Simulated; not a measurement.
# Ta2O5, r2SCAN with spin-orbit coupling: a self-consistent calculation at fixed positions

Program: an electronic-structure code (development build), plane waves with its own PAW datasets. The cell is strained, with displaced atoms. It was generated, and needn't be a real material.

## Input

Lengths are in Å, energies in eV and positions fractional. Keys for the starting density, mixing and convergence are left out.

```yaml
crystal:
  lattice:
    - [2.67567662, 2.3816187, 0.01799442]
    - [2.73650852, -2.4492612, -0.03400306]
    - [1.91067945, -0.08519711, -5.45529648]
  atoms:
    - { symbol: Ta, position: [0.21937031, 0.21664193, 0.71785637] }
    - { symbol: Ta, position: [0.74670825, 0.77865749, 0.27850955] }
    - { symbol: O, position: [0.33216562, 0.02634151, 0.07524661] }
    - { symbol: O, position: [0.92962177, 0.68178506, 0.91872779] }
    - { symbol: O, position: [0.74785141, 0.40582612, 0.67243339] }
    - { symbol: O, position: [0.61719338, 0.25207171, 0.30645233] }
    - { symbol: O, position: [0.21044735, 0.80189184, 0.52295697] }
kpoints:
  mp_grid: { grid: [5, 5, 4], shift: [0.5, 0.5, 0.0] }
magnetization:
  noncollinear: true
  spin_orbit: true
scf:
  occupations: { method: fermi_dirac }
hamiltonian:
  pseudopotentials: { kind: paw_fr }
  xc: r2scan
basis:
  ecutwfc: 500
```

## Result

- Free energy: -22686.5710 eV per cell, -3240.9387 eV per atom (its zero depends on the PAW datasets)
- Energy extrapolated to zero smearing: -22686.5706 eV per cell
- Valence electrons: 56
- k-points at the start of the run: 51
- Spin: spinor wavefunctions, with every site's spin moment under 0.01 μB

Electrons near each atom are the smooth valence density's integral over a sphere (radii in Å: Ta 1.40, O 0.95). The spheres may overlap, only waves up to 11 Å⁻¹ are summed, and the values aren't ionic charges.

| Atom | Electrons |
|---|---|
| Ta 1 | 11.63 |
| Ta 2 | 11.73 |
| O 3 | 5.75 |
| O 4 | 5.70 |
| O 5 | 5.95 |
| O 6 | 5.96 |
| O 7 | 5.84 |

Long-wave Fourier components of the smooth valence density, as its integral over the cell times exp(-iG·r), in electrons:

| h k l | d, Å | Re | Im |
|---|---|---|---|
| 0 0 1 | 5.449 | -3.86 | 0.64 |
| 0 1 0 | 3.536 | 3.16 | 0.75 |
| 1 0 0 | 3.479 | 0.75 | 1.42 |
| 0 1 1 | 3.370 | 10.8 | -4.48 |
| 1 0 1 | 3.261 | 11.6 | 7.44 |
| 0 0 2 | 2.724 | -7.38 | -2.05 |
| 1 0 -1 | 2.686 | -6.59 | -7.60 |
| 0 1 -1 | 2.679 | -4.16 | 6.97 |
| 1 1 1 | 2.678 | -3.27 | 0.72 |
| 1 1 0 | 2.551 | -6.44 | -2.46 |
| 0 1 2 | 2.473 | -2.90 | 7.06 |
| 1 -1 0 | 2.414 | 0.56 | -14.7 |
| 1 0 2 | 2.406 | -4.30 | -7.09 |
| 1 1 2 | 2.279 | -3.90 | -1.62 |

This state isn't known to be the ground state.
